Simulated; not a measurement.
# Rh3H3Y3, r2SCAN: a self-consistent calculation at fixed positions

Program: an electronic-structure code (development build), plane waves with its own PAW datasets. The cell is a known structure type with other elements put in, then strained and with its atoms displaced. It was generated, and needn't be a real material.

## Input

Lengths are in Å, energies in eV and positions fractional. Keys for the starting density, mixing and convergence are left out.

```yaml
crystal:
  lattice:
    - [6.656929, 0.049087, 0.048611]
    - [-3.285954, 5.667704, -0.018013]
    - [0.024957, 0.00373, 3.369515]
  atoms:
    - { symbol: Rh, position: [0.672027, 0.354203, 0.490852] }
    - { symbol: Rh, position: [0.375696, 0.659098, 0.436666] }
    - { symbol: H, position: [0.253495, 0.006774, 0.502324] }
    - { symbol: H, position: [0.745293, 0.744583, 0.490757] }
    - { symbol: H, position: [0.983047, 0.235313, 0.516505] }
    - { symbol: Rh, position: [0.988487, 0.977879, 0.005551] }
    - { symbol: "Y", position: [0.571194, 0.001037, 0.990195] }
    - { symbol: "Y", position: [0.396365, 0.372409, 0.008022] }
    - { symbol: "Y", position: [0.993791, 0.57676, 0.05428] }
kpoints:
  mp_grid: { grid: [3, 3, 5], shift: [0.0, 0.5, 0.0] }
magnetization:
  spin_polarized: false
scf:
  occupations: { method: fermi_dirac, width: 0.0647 }
  lower_state_search: "off"
hamiltonian:
  pseudopotentials: { kind: paw }
  xc: r2scan
total_charge: -2
basis:
  ecutwfc: 500
```

## Result

- Free energy: -30841.9945 eV per cell, -3426.8883 eV per atom (its zero depends on the PAW datasets)
- Energy extrapolated to zero smearing: -30841.9686 eV per cell
- Valence electrons: 89
- k-points at the start of the run: 23
- Spin: not polarised

Electrons near each atom are the smooth valence density's integral over a sphere (radii in Å: Rh 1.40, H 0.66, Y 1.40). The spheres may overlap, only waves up to 11 Å⁻¹ are summed, and the values aren't ionic charges.

| Atom | Electrons |
|---|---|
| Rh 1 | 17.06 |
| Rh 2 | 16.91 |
| H 3 | 0.57 |
| H 4 | 0.56 |
| H 5 | 0.56 |
| Rh 6 | 16.41 |
| Y 7 | 9.46 |
| Y 8 | 9.63 |
| Y 9 | 9.49 |

Long-wave Fourier components of the smooth valence density, as its integral over the cell times exp(-iG·r), in electrons:

| h k l | d, Å | Re | Im |
|---|---|---|---|
| 1 0 0 | 5.783 | -8.01 | 2.63 |
| 1 -1 0 | 5.709 | -0.32 | -1.91 |
| 0 1 0 | 5.692 | -6.49 | 0.47 |
| 0 0 1 | 3.369 | 4.58 | -7.64 |
| 2 -1 0 | 3.328 | 26.0 | -14.8 |
| 1 1 0 | 3.318 | 24.0 | 7.58 |
| 1 -2 0 | 3.276 | 27.4 | 6.93 |
| 1 0 1 | 2.929 | 15.5 | -1.31 |
| 1 -1 1 | 2.916 | 15.0 | 0.02 |
| 0 1 1 | 2.902 | 22.4 | 4.50 |
| 0 1 -1 | 2.897 | 14.9 | -4.01 |
| 1 0 -1 | 2.894 | 20.3 | -3.56 |
| 2 0 0 | 2.892 | 13.5 | 4.70 |
| 1 -1 -1 | 2.887 | 10.2 | -3.24 |

This state isn't known to be the ground state.
